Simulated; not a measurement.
# Np2Ir4, r2SCAN +U with spin-orbit coupling: a self-consistent calculation at fixed positions

Program: an electronic-structure code (development build), plane waves with its own PAW datasets. The cell matches entry 1523574 of the Crystallography Open Database, at 1.031 times its volume per atom.

## Input

Lengths are in Å, energies in eV and positions fractional. Keys for the starting density, mixing and convergence are left out.

```yaml
crystal:
  lattice:
    - [0.0, 3.779782, 3.779782]
    - [3.779782, 0.0, 3.779782]
    - [3.779782, 3.779782, 0.0]
  atoms:
    - { symbol: Np, position: [0.0, 0.0, 0.0] }
    - { symbol: Np, position: [0.25, 0.25, 0.25] }
    - { symbol: Ir, position: [0.625, 0.625, 0.625] }
    - { symbol: Ir, position: [0.125, 0.625, 0.625] }
    - { symbol: Ir, position: [0.625, 0.625, 0.125] }
    - { symbol: Ir, position: [0.625, 0.125, 0.625] }
kpoints:
  mp_grid: { grid: [4, 4, 4], shift: [0.0, 0.0, 0.0] }
magnetization:
  noncollinear: true
  spin_orbit: true
scf:
  occupations: { method: fermi_dirac, width: 0.0256 }
hamiltonian:
  pseudopotentials: { kind: paw_fr }
  xc: r2scan
  hubbard:
    projectors: all-electron-ortho-atomic
    sites: [{ species: Ir, l: d, u: 7.02, j: 0.76 }]
basis:
  ecutwfc: 500
```

## Result

- Free energy: -76765.1013 eV per cell, -12794.1835 eV per atom (its zero depends on the PAW datasets)
- Energy extrapolated to zero smearing: -76765.0849 eV per cell
- Valence electrons: 98
- k-points at the start of the run: 8
- Spin: spinor wavefunctions, with every site's spin moment under 0.01 μB

Electrons near each atom are the smooth valence density's integral over a sphere (radii in Å: Np 1.40, Ir 1.40). The spheres may overlap, only waves up to 11 Å⁻¹ are summed, and the values aren't ionic charges.

| Atom | Electrons |
|---|---|
| Np 1 | 12.00 |
| Np 2 | 12.00 |
| Ir 3 | 16.30 |
| Ir 4 | 16.30 |
| Ir 5 | 16.30 |
| Ir 6 | 16.30 |

Eigenvalues of the Hubbard occupation matrices (spin and orbital together):

- Ir 3 5d: 0.71 0.71 0.72 0.72 0.81 0.81 0.88 0.88 0.91 0.91
- Ir 4 5d: 0.71 0.71 0.72 0.72 0.81 0.81 0.88 0.88 0.91 0.91
- Ir 5 5d: 0.71 0.71 0.72 0.72 0.81 0.81 0.88 0.88 0.91 0.91
- Ir 6 5d: 0.71 0.71 0.72 0.72 0.81 0.81 0.88 0.88 0.91 0.91

Long-wave Fourier components of the smooth valence density, as the integral over the cell of the density times exp(-iG·r), in electrons:

| h k l | d, Å | Re | Im |
|---|---|---|---|
| 0 0 1 | 4.364 | -8.88 | 8.88 |
| 0 1 0 | 4.364 | -8.88 | 8.88 |
| 1 0 0 | 4.364 | -8.88 | 8.88 |
| 1 1 1 | 4.364 | -8.88 | -8.88 |
| 0 1 -1 | 2.673 | 10.6 | 0.00 |
| 1 0 -1 | 2.673 | 10.6 | 0.00 |
| 1 1 2 | 2.673 | 10.6 | 0.00 |
| 1 -1 0 | 2.673 | 10.6 | 0.00 |
| 1 2 1 | 2.673 | 10.6 | 0.00 |
| 2 1 1 | 2.673 | 10.6 | 0.00 |
| 0 1 2 | 2.279 | 14.0 | 14.0 |
| 0 2 1 | 2.279 | 14.0 | 14.0 |
| 1 0 2 | 2.279 | 14.0 | 14.0 |
| 1 1 -1 | 2.279 | 14.0 | -14.0 |

A later search on this cell and these settings reached a lower state, so the state above isn't the ground state. An open f shell has many self-consistent states, and a run often ends in a higher one.
